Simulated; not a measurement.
# Nd2Os4Pt2F8, r2SCAN: a self-consistent calculation at fixed positions

Program: an electronic-structure code (development build), plane waves with its own PAW datasets. The cell is a stack of two films. It was generated, and needn't be a real material.

## Input

Lengths are in Å, energies in eV and positions fractional. Keys for the starting density, mixing and convergence are left out.

```yaml
crystal:
  lattice:
    - [5.279605, -0.022667, 0.0262]
    - [0.509734, -8.016359, -0.081506]
    - [0.028668, 0.060765, 5.770645]
  atoms:
    - { symbol: Nd, position: [0.016008, 0.119096, 0.300892] }
    - { symbol: Nd, position: [0.516422, 0.361163, 0.296083] }
    - { symbol: Os, position: [0.261111, 0.741126, 0.3013] }
    - { symbol: Os, position: [0.013452, 0.489189, 0.109151] }
    - { symbol: Os, position: [0.768933, 0.740444, 0.299372] }
    - { symbol: Os, position: [0.518472, 0.988567, 0.100086] }
    - { symbol: Pt, position: [0.668626, 0.679164, 0.858984] }
    - { symbol: Pt, position: [0.509234, 0.296461, 0.730402] }
    - { symbol: F, position: [0.197838, 0.317416, 0.516296] }
    - { symbol: F, position: [0.482563, 0.527693, 0.674958] }
    - { symbol: F, position: [0.333888, 0.804652, 0.917969] }
    - { symbol: F, position: [0.66496, 0.806329, 0.531294] }
    - { symbol: F, position: [0.50134, 0.090149, 0.766088] }
    - { symbol: F, position: [0.7898, 0.301968, 0.913226] }
    - { symbol: F, position: [0.008381, 0.049571, 0.64874] }
    - { symbol: F, position: [0.968956, 0.575211, 0.779858] }
kpoints:
  mp_grid: { grid: [4, 3, 3], shift: [0.5, 0.5, 0.5] }
magnetization:
  spin_polarized: false
scf:
  occupations: { method: fermi_dirac, width: 0.0229 }
  lower_state_search: standard
hamiltonian:
  pseudopotentials: { kind: paw }
  xc: r2scan
basis:
  ecutwfc: 500
```

## Result

- Free energy: -91806.4550 eV per cell, -5737.9034 eV per atom (its zero depends on the PAW datasets)
- Energy extrapolated to zero smearing: -91806.4273 eV per cell
- Valence electrons: 184
- k-points at the start of the run: 18
- Spin: not polarised

Electrons near each atom are the smooth valence density's integral over a sphere (radii in Å: Nd 1.40, Os 1.40, Pt 1.40, F 0.96). The spheres may overlap, only waves up to 11 Å⁻¹ are summed, and the values aren't ionic charges.

| Atom | Electrons |
|---|---|
| Nd 1 | 11.67 |
| Nd 2 | 11.79 |
| Os 3 | 14.67 |
| Os 4 | 14.85 |
| Os 5 | 16.62 |
| Os 6 | 14.82 |
| Pt 7 | 17.76 |
| Pt 8 | 18.42 |
| F 9 | 6.80 |
| F 10 | 6.91 |
| F 11 | 6.77 |
| F 12 | 7.28 |
| F 13 | 7.01 |
| F 14 | 6.84 |
| F 15 | 6.72 |
| F 16 | 6.88 |

Long-wave Fourier components of the smooth valence density, as its integral over the cell times exp(-iG·r), in electrons:

| h k l | d, Å | Re | Im |
|---|---|---|---|
| 0 1 0 | 8.013 | -13.3 | 9.32 |
| 0 0 1 | 5.769 | 7.71 | -3.74 |
| 1 0 0 | 5.267 | -24.3 | 14.5 |
| 0 1 -1 | 4.729 | -18.1 | 15.9 |
| 0 1 1 | 4.636 | 10.6 | -0.70 |
| 1 1 0 | 4.545 | -16.6 | -3.50 |
| 1 -1 0 | 4.270 | 3.93 | -5.35 |
| 0 2 0 | 4.006 | -21.2 | -2.73 |
| 1 0 1 | 3.912 | -14.7 | -10.8 |
| 1 0 -1 | 3.868 | 6.54 | 29.7 |
| 1 1 -1 | 3.574 | -12.1 | -14.6 |
| 1 1 1 | 3.567 | -15.8 | -7.83 |
| 1 -1 1 | 3.466 | -22.8 | 5.53 |
| 1 -1 -1 | 3.400 | -48.7 | -15.3 |

This state isn't known to be the ground state.
